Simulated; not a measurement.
# Cu2Co4O8, PBE +U: a self-consistent calculation at fixed positions

Program: an electronic-structure code (development build), plane waves with its own PAW datasets. The cell is a known structure type with other elements put in, at an estimated volume. It was generated, and needn't be a real material.

## Input

Lengths are in Å, energies in eV and positions fractional. Keys for the starting density, mixing and convergence are left out.

```yaml
crystal:
  lattice:
    - [0.0, 4.00565983, 4.00565983]
    - [4.00565983, 0.0, 4.00565983]
    - [4.00565983, 4.00565983, 0.0]
  atoms:
    - { symbol: Cu, position: [0.125, 0.125, 0.125], spin: 1.0 }
    - { symbol: Cu, position: [0.875, 0.875, 0.875], spin: 1.0 }
    - { symbol: Co, position: [0.5, 0.5, 0.5], spin: 3.0 }
    - { symbol: Co, position: [0.0, 0.5, 0.5], spin: 3.0 }
    - { symbol: Co, position: [0.5, 0.5, 0.0], spin: 3.0 }
    - { symbol: Co, position: [0.5, 0.0, 0.5], spin: 3.0 }
    - { symbol: O, position: [0.2618, 0.2618, 0.2618] }
    - { symbol: O, position: [0.2854, 0.7382, 0.7382] }
    - { symbol: O, position: [0.2618, 0.2618, 0.7146] }
    - { symbol: O, position: [0.7382, 0.2854, 0.7382] }
    - { symbol: O, position: [0.7146, 0.2618, 0.2618] }
    - { symbol: O, position: [0.7382, 0.7382, 0.7382] }
    - { symbol: O, position: [0.2618, 0.7146, 0.2618] }
    - { symbol: O, position: [0.7382, 0.7382, 0.2854] }
kpoints:
  mp_grid: { grid: [4, 4, 4], shift: [0.0, 0.0, 0.0] }
magnetization:
  spin_polarized: true
scf:
  occupations: { method: fermi_dirac }
hamiltonian:
  pseudopotentials: { kind: paw }
  xc: pbe
  hubbard:
    projectors: atomic
    sites: [{ species: Cu, l: d, u: 2.94, j: 0.78 }]
basis:
  ecutwfc: 420
```

## Result

- Free energy: -38287.1532 eV per cell, -2734.7967 eV per atom (its zero depends on the PAW datasets)
- Energy extrapolated to zero smearing: -38286.9504 eV per cell
- Valence electrons: 154
- k-points at the start of the run: 8
- Spin: collinear
- Total spin moment of the cell: about 0.4 μB

Electrons near each atom are the smooth valence density's integral over a sphere (radii in Å: Cu 1.40, Co 1.39, O 0.95). The spheres may overlap, only waves up to 11 Å⁻¹ are summed, and the values aren't ionic charges. The spin moments are the program's own, from other spheres that don't overlap.

| Atom | Electrons | Spin moment, μB |
|---|---|---|
| Cu 1 | 19.31 | 0.05 |
| Cu 2 | 19.31 | 0.05 |
| Co 3 | 17.87 | 0.06 |
| Co 4 | 17.87 | 0.06 |
| Co 5 | 17.87 | 0.06 |
| Co 6 | 17.87 | 0.06 |
| O 7 | 5.72 | 0.01 |
| O 8 | 5.72 | 0.01 |
| O 9 | 5.72 | 0.01 |
| O 10 | 5.72 | 0.01 |
| O 11 | 5.72 | 0.01 |
| O 12 | 5.72 | 0.01 |
| O 13 | 5.72 | 0.01 |
| O 14 | 5.72 | 0.01 |

Long-wave Fourier components of the smooth valence density, as its integral over the cell times exp(-iG·r), in electrons:

| h k l | d, Å | Re | Im |
|---|---|---|---|
| 0 0 1 | 4.625 | -10.3 | 0.00 |
| 0 1 0 | 4.625 | -10.3 | 0.00 |
| 1 0 0 | 4.625 | -10.3 | 0.00 |
| 1 1 1 | 4.625 | 10.3 | 0.00 |
| 0 1 -1 | 2.832 | 29.0 | 0.00 |
| 1 0 -1 | 2.832 | 29.0 | 0.00 |
| 1 1 2 | 2.832 | -29.0 | 0.00 |
| 1 2 1 | 2.832 | -29.0 | 0.00 |
| 1 -1 0 | 2.832 | 29.0 | 0.00 |
| 2 1 1 | 2.832 | -29.0 | 0.00 |
| 0 1 2 | 2.416 | -39.3 | 0.00 |
| 0 2 1 | 2.416 | -39.3 | 0.00 |
| 1 0 2 | 2.416 | -39.3 | 0.00 |
| 1 1 -1 | 2.416 | 39.3 | 0.00 |

This state isn't known to be the ground state.
